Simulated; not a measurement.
# Ba3Y3Na3, a composed functional: a self-consistent calculation at fixed positions

Program: an electronic-structure code (development build), plane waves with its own PAW datasets. The cell is a known structure type with other elements put in, at an estimated volume. It was generated, and needn't be a real material.

## Input

Lengths are in Å, energies in eV and positions fractional. Keys for the starting density, mixing and convergence are left out.

```yaml
crystal:
  lattice:
    - [4.152603, 7.192518, 0.0]
    - [-4.152603, 7.192518, 0.0]
    - [0.0, 0.0, 4.891076]
  atoms:
    - { symbol: Ba, position: [0.58525, 0.41475, 0.5] }
    - { symbol: Ba, position: [0.41475, 0.0, 0.5] }
    - { symbol: Ba, position: [0.0, 0.58525, 0.5] }
    - { symbol: "Y", position: [0.33333, 0.33334, 0.0] }
    - { symbol: "Y", position: [0.66667, 0.66666, 0.0] }
    - { symbol: Na, position: [0.238, 0.762, 0.0] }
    - { symbol: Na, position: [0.762, 0.0, 0.0] }
    - { symbol: Na, position: [0.0, 0.238, 0.0] }
    - { symbol: "Y", position: [0.0, 0.0, 0.5] }
kpoints:
  mp_grid: { grid: [3, 3, 4], shift: [0.0, 0.0, 0.5] }
magnetization:
  spin_polarized: false
scf:
  occupations: { method: gaussian, width: 0.0525 }
  lower_state_search: "off"
hamiltonian:
  pseudopotentials: { kind: paw }
  xc: { exchange: r2scan, correlation: pbe }
basis:
  ecutwfc: 500
```

## Result

- Free energy: -33928.0228 eV per cell, -3769.7803 eV per atom (its zero depends on the PAW datasets)
- Energy extrapolated to zero smearing: -33928.0162 eV per cell
- Valence electrons: 90
- k-points at the start of the run: 6
- Spin: not polarised

Electrons near each atom are the smooth valence density's integral over a sphere (radii in Å: Ba 1.40, Y 1.40, Na 1.40). The spheres may overlap, only waves up to 11 Å⁻¹ are summed, and the values aren't ionic charges.

| Atom | Electrons |
|---|---|
| Ba 1 | 7.46 |
| Ba 2 | 7.46 |
| Ba 3 | 7.46 |
| Y 4 | 8.86 |
| Y 5 | 8.86 |
| Na 6 | 8.46 |
| Na 7 | 8.46 |
| Na 8 | 8.46 |
| Y 9 | 8.86 |

Long-wave Fourier components of the smooth valence density, as its integral over the cell times exp(-iG·r), in electrons:

| h k l | d, Å | Re | Im |
|---|---|---|---|
| 1 1 0 | 7.192 | 3.84 | 0.00 |
| 0 1 0 | 7.192 | 3.84 | 0.00 |
| 1 0 0 | 7.192 | 3.84 | 0.00 |
| 0 0 1 | 4.891 | 12.2 | 0.00 |
| 1 2 0 | 4.153 | 7.98 | 3.62 |
| 2 1 0 | 4.153 | 7.98 | -3.62 |
| 1 -1 0 | 4.153 | 7.98 | 3.62 |
| 0 1 1 | 4.045 | -1.36 | 0.00 |
| 0 1 -1 | 4.045 | -1.36 | 0.00 |
| 1 0 1 | 4.045 | -1.36 | 0.00 |
| 1 0 -1 | 4.045 | -1.36 | 0.00 |
| 1 1 1 | 4.045 | -1.36 | 0.00 |
| 1 1 -1 | 4.045 | -1.36 | 0.00 |
| 2 2 0 | 3.596 | 1.84 | 0.00 |

This state isn't known to be the ground state.
